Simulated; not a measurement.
# Sb4Nb2, a composed functional: a self-consistent calculation at fixed positions

Program: an electronic-structure code (development build), plane waves with its own PAW datasets. The cell matches entry 2009932 of the Crystallography Open Database, at 0.983 times its volume per atom.

## Input

Lengths are in Å, energies in eV and positions fractional. Keys for the starting density, mixing and convergence are left out.

```yaml
crystal:
  lattice:
    - [0.0, 3.609716, 0.0]
    - [5.080452, -1.804858, 0.0]
    - [-0.942434, 1.804858, -7.158594]
  atoms:
    - { symbol: Sb, position: [0.4052, 0.6976, 0.8872] }
    - { symbol: Sb, position: [0.5948, 0.3024, 0.1128] }
    - { symbol: Sb, position: [0.8526, 0.2398, 0.5346] }
    - { symbol: Sb, position: [0.1474, 0.7602, 0.4654] }
    - { symbol: Nb, position: [0.1522, 0.114, 0.8096], spin: 1.0 }
    - { symbol: Nb, position: [0.8478, 0.886, 0.1904], spin: 1.0 }
kpoints:
  mp_grid: { grid: [3, 2, 2], shift: [0, 0, 0] }
magnetization:
  spin_polarized: true
scf:
  occupations: { method: fermi_dirac }
hamiltonian:
  pseudopotentials: { kind: paw }
  xc:
    exchange: pbe
    correlation: pbe
    exx: [{ coeff: 0.265, omega: 0.556 }, { coeff: 0.084 }]
basis:
  ecutwfc: 420
```

## Result

The hybrid ran on the mesh above. Its free energy and density were then corrected to a 5×4×3 mesh, by adding the change that a PBE run showed between the two meshes.

- Free energy: -35065.4241 eV per cell, -5844.2374 eV per atom (its zero depends on the PAW datasets)
- Valence electrons: 86
- k-points at the start of the run: 8
- Spin: collinear, with every site's spin moment under 0.01 μB

Electrons near each atom are the smooth valence density's integral over a sphere (radii in Å: Sb 1.40, Nb 1.40). The spheres may overlap, only waves up to 11 Å⁻¹ are summed, and the values aren't ionic charges.

| Atom | Electrons |
|---|---|
| Sb 1 | 13.24 |
| Sb 2 | 13.24 |
| Sb 3 | 13.27 |
| Sb 4 | 13.27 |
| Nb 5 | 11.35 |
| Nb 6 | 11.35 |

Long-wave Fourier components of the smooth valence density, as its integral over the cell times exp(-iG·r), in electrons:

| h k l | d, Å | Re | Im |
|---|---|---|---|
| 0 0 1 | 7.159 | 2.55 | 0.00 |
| 0 1 0 | 5.037 | 8.96 | 0.00 |
| 0 1 -1 | 4.399 | -4.18 | 0.00 |
| 0 1 1 | 3.888 | 0.17 | 0.00 |
| 0 0 2 | 3.579 | 9.61 | 0.00 |
| 1 0 0 | 3.340 | 4.31 | 0.00 |
| 1 -1 1 | 3.340 | 4.31 | 0.00 |
| 1 0 1 | 3.274 | -5.03 | 0.00 |
| 1 -1 0 | 3.274 | -5.02 | 0.00 |
| 0 1 -2 | 3.116 | 11.0 | 0.00 |
| 1 0 -1 | 2.828 | -30.7 | 0.00 |
| 1 -1 2 | 2.828 | -30.7 | 0.00 |
| 0 1 2 | 2.753 | -23.4 | 0.00 |
| 1 0 2 | 2.712 | 22.8 | 0.00 |

This state isn't known to be the ground state.
